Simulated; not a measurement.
# Nb2P2, a composed functional +U: a self-consistent calculation at fixed positions

Program: an electronic-structure code (development build), plane waves with its own PAW datasets. The cell is strained, with displaced atoms. It was generated, and needn't be a real material.

## Input

Lengths are in Å, energies in eV and positions fractional. Keys for the starting density, mixing and convergence are left out.

```yaml
crystal:
  lattice:
    - [-0.024981, 3.400303, -0.002861]
    - [3.429619, -0.024981, -0.009304]
    - [1.71824, 1.692556, -5.863553]
  atoms:
    - { symbol: Nb, position: [0.000562, 0.04679, 0.009033] }
    - { symbol: Nb, position: [0.763051, 0.275698, 0.482064] }
    - { symbol: P, position: [0.494382, 0.507801, 0.990289] }
    - { symbol: P, position: [0.277462, 0.779081, 0.481638] }
kpoints:
  mp_grid: { grid: [6, 6, 3], shift: [0.5, 0.5, 0.5] }
magnetization:
  spin_polarized: false
scf:
  occupations: { method: fermi_dirac }
  lower_state_search: "off"
hamiltonian:
  pseudopotentials: { kind: paw }
  xc:
    exchange: { pbe: { weight: 1.0, kappa: 0.565, mu: 0.1332 } }
    correlation: pbe
  hubbard:
    projectors: atomic
    sites: [{ species: Nb, l: d, u: 3.75, j: 0.7 }]
basis:
  ecutwfc: 420
```

## Result

- Free energy: -10456.1169 eV per cell, -2614.0292 eV per atom (its zero depends on the PAW datasets)
- Energy extrapolated to zero smearing: -10456.0713 eV per cell
- Valence electrons: 36
- k-points at the start of the run: 54
- Spin: not polarised

Electrons near each atom are the smooth valence density's integral over a sphere (radii in Å: Nb 1.40, P 1.39). The spheres may overlap, only waves up to 11 Å⁻¹ are summed, and the values aren't ionic charges.

| Atom | Electrons |
|---|---|
| Nb 1 | 11.63 |
| Nb 2 | 11.58 |
| P 3 | 4.95 |
| P 4 | 4.90 |

Eigenvalues of the Hubbard occupation matrices (for one spin):

- Nb 1 4d: 0.57 0.59 0.63 0.69 0.77
- Nb 2 4d: 0.57 0.61 0.63 0.66 0.77

Long-wave Fourier components of the smooth valence density, as its integral over the cell times exp(-iG·r), in electrons:

| h k l | d, Å | Re | Im |
|---|---|---|---|
| 0 0 1 | 5.857 | 0.08 | -2.03 |
| 0 1 1 | 3.296 | 5.13 | 2.72 |
| 0 1 0 | 3.286 | 4.24 | -7.45 |
| 1 0 1 | 3.267 | 5.75 | -6.05 |
| 1 0 0 | 3.264 | 5.62 | 5.26 |
| 0 0 2 | 2.929 | 16.3 | 1.31 |
| 0 1 2 | 2.584 | 4.29 | -6.80 |
| 0 1 -1 | 2.570 | 5.45 | 3.01 |
| 1 0 2 | 2.566 | 3.62 | 3.49 |
| 1 0 -1 | 2.562 | 3.64 | -4.03 |
| 1 -1 0 | 2.432 | -0.19 | 1.13 |
| 1 1 1 | 2.397 | -0.26 | -0.81 |
| 1 -1 -1 | 2.248 | 10.1 | 1.33 |
| 1 -1 1 | 2.244 | 10.2 | 2.08 |

This state isn't known to be the ground state.
